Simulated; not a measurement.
# Ni3Be, a composed functional: a self-consistent calculation at fixed positions

Program: an electronic-structure code (development build), plane waves with its own PAW datasets. The cell is a known structure type with other elements put in, at an estimated volume. It was generated, and needn't be a real material.

## Input

Lengths are in Å, energies in eV and positions fractional. Keys for the starting density, mixing and convergence are left out.

```yaml
crystal:
  lattice:
    - [3.429884, 0.0, 0.0]
    - [0.0, 3.429884, 0.0]
    - [0.0, 0.0, 3.429884]
  atoms:
    - { symbol: Ni, position: [0.0, 0.5, 0.5] }
    - { symbol: Ni, position: [0.5, 0.0, 0.5] }
    - { symbol: Ni, position: [0.5, 0.5, 0.0] }
    - { symbol: Be, position: [0.0, 0.0, 0.0] }
kpoints:
  mp_grid: { grid: [5, 5, 5], shift: [0.5, 0.5, 0.5] }
magnetization:
  spin_polarized: false
scf:
  occupations: { method: fermi_dirac }
  lower_state_search: "off"
hamiltonian:
  pseudopotentials: { kind: paw }
  xc: { exchange: pbe, correlation: pbe }
basis:
  ecutwfc: 420
```

## Result

- Free energy: -17612.6474 eV per cell, -4403.1618 eV per atom (its zero depends on the PAW datasets)
- Energy extrapolated to zero smearing: -17612.5617 eV per cell
- Valence electrons: 56
- k-points at the start of the run: 10
- Spin: not polarised

Electrons near each atom are the smooth valence density's integral over a sphere (radii in Å: Ni 1.38, Be 1.31). The spheres may overlap, only waves up to 11 Å⁻¹ are summed, and the values aren't ionic charges.

| Atom | Electrons |
|---|---|
| Ni 1 | 18.16 |
| Ni 2 | 18.16 |
| Ni 3 | 18.16 |
| Be 4 | 2.26 |

Long-wave Fourier components of the smooth valence density, as its integral over the cell times exp(-iG·r), in electrons:

| h k l | d, Å | Re | Im |
|---|---|---|---|
| 0 0 1 | 3.430 | -13.6 | 0.00 |
| 0 1 0 | 3.430 | -13.6 | 0.00 |
| 1 0 0 | 3.430 | -13.6 | 0.00 |
| 0 1 1 | 2.425 | -11.8 | 0.00 |
| 0 1 -1 | 2.425 | -11.8 | 0.00 |
| 1 0 1 | 2.425 | -11.8 | 0.00 |
| 1 0 -1 | 2.425 | -11.8 | 0.00 |
| 1 1 0 | 2.425 | -11.8 | 0.00 |
| 1 -1 0 | 2.425 | -11.8 | 0.00 |
| 1 1 1 | 1.980 | 31.0 | 0.00 |
| 1 1 -1 | 1.980 | 31.0 | 0.00 |
| 1 -1 1 | 1.980 | 31.0 | 0.00 |
| 1 -1 -1 | 1.980 | 31.0 | 0.00 |
| 0 0 2 | 1.715 | 27.1 | 0.00 |

This state isn't known to be the ground state.
